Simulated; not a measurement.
# V4Pd12, a composed functional: a self-consistent calculation at fixed positions

Program: an electronic-structure code (development build), plane waves with its own PAW datasets. The cell is a slab in vacuum. It was generated, and needn't be a real material.

## Input

Lengths are in Å, energies in eV and positions fractional. Keys for the starting density, mixing and convergence are left out.

```yaml
crystal:
  lattice:
    - [4.712787, 0.0, 0.0]
    - [1.456244, -3.457676, 0.0]
    - [0.0, 0.0, 29.45999002]
  atoms:
    - { symbol: V, position: [0.03706, 0.984399, 0.28852691] }
    - { symbol: V, position: [0.422915, 0.834004, 0.40126663] }
    - { symbol: V, position: [0.810009, 0.611235, 0.5140598] }
    - { symbol: V, position: [0.197019, 0.394272, 0.63993528] }
    - { symbol: Pd, position: [0.220421, 0.437288, 0.34348994] }
    - { symbol: Pd, position: [0.570383, 0.142561, 0.45736326] }
    - { symbol: Pd, position: [0.95178, 0.019724, 0.57701069] }
    - { symbol: Pd, position: [0.31499, 0.842225, 0.68839534] }
    - { symbol: Pd, position: [0.776029, 0.065351, 0.38078786] }
    - { symbol: Pd, position: [0.213729, 0.876369, 0.48969146] }
    - { symbol: Pd, position: [0.589642, 0.78415, 0.5961013] }
    - { symbol: Pd, position: [0.971737, 0.527712, 0.71147309] }
    - { symbol: Pd, position: [0.612977, 0.700041, 0.31714628] }
    - { symbol: Pd, position: [0.055163, 0.501592, 0.42853008] }
    - { symbol: Pd, position: [0.39315, 0.302313, 0.54444152] }
    - { symbol: Pd, position: [0.789135, 0.079535, 0.65677649] }
kpoints:
  mp_grid: { grid: [4, 5, 1], shift: [0.0, 0.5, 0.0] }
magnetization:
  spin_polarized: false
scf:
  occupations: { method: gaussian, width: 0.0163 }
  lower_state_search: "off"
hamiltonian:
  pseudopotentials: { kind: paw }
  xc: { exchange: { slater: 0.75, rpbe: 0.25 }, correlation: vwn5 }
efield:
  axis: 3
  dipole_correction: true
  amplitude: -0.112
basis:
  ecutwfc: 420
```

## Result

- Free energy: -94220.9701 eV per cell, -5888.8106 eV per atom (its zero depends on the PAW datasets)
- Energy extrapolated to zero smearing: -94220.9689 eV per cell
- Valence electrons: 268
- k-points at the start of the run: 11
- Spin: not polarised

Electrons near each atom are the smooth valence density's integral over a sphere (radii in Å: V 1.40, Pd 1.40). The spheres may overlap, only waves up to 11 Å⁻¹ are summed, and the values aren't ionic charges.

| Atom | Electrons |
|---|---|
| V 1 | 11.85 |
| V 2 | 12.71 |
| V 3 | 12.27 |
| V 4 | 12.53 |
| Pd 5 | 17.58 |
| Pd 6 | 17.89 |
| Pd 7 | 17.75 |
| Pd 8 | 17.61 |
| Pd 9 | 17.78 |
| Pd 10 | 17.67 |
| Pd 11 | 17.82 |
| Pd 12 | 17.49 |
| Pd 13 | 17.43 |
| Pd 14 | 17.75 |
| Pd 15 | 17.69 |
| Pd 16 | 17.73 |

Long-wave Fourier components of the smooth valence density, as the integral over the cell of the density times exp(-iG·r), in electrons:

| h k l | d, Å | Re | Im |
|---|---|---|---|
| 0 0 1 | 29.460 | -185 | 6.28 |
| 0 0 2 | 14.730 | 25.6 | -1.77 |
| 0 0 3 | 9.820 | 56.8 | -7.40 |
| 0 0 4 | 7.365 | -25.3 | 7.49 |
| 0 0 5 | 5.892 | -26.9 | 2.05 |
| 0 0 6 | 4.910 | 20.9 | -8.04 |
| 1 0 0 | 4.343 | 7.93 | -4.26 |
| 1 0 1 | 4.297 | 3.88 | 12.3 |
| 1 0 -1 | 4.297 | 2.08 | -7.59 |
| 0 0 7 | 4.209 | 19.2 | 3.11 |
| 1 0 2 | 4.166 | -14.3 | -7.03 |
| 1 0 -2 | 4.166 | -20.1 | 6.11 |
| 1 0 3 | 3.972 | 1.21 | -1.12 |
| 1 0 -3 | 3.972 | 19.0 | 10.1 |

This state isn't known to be the ground state.
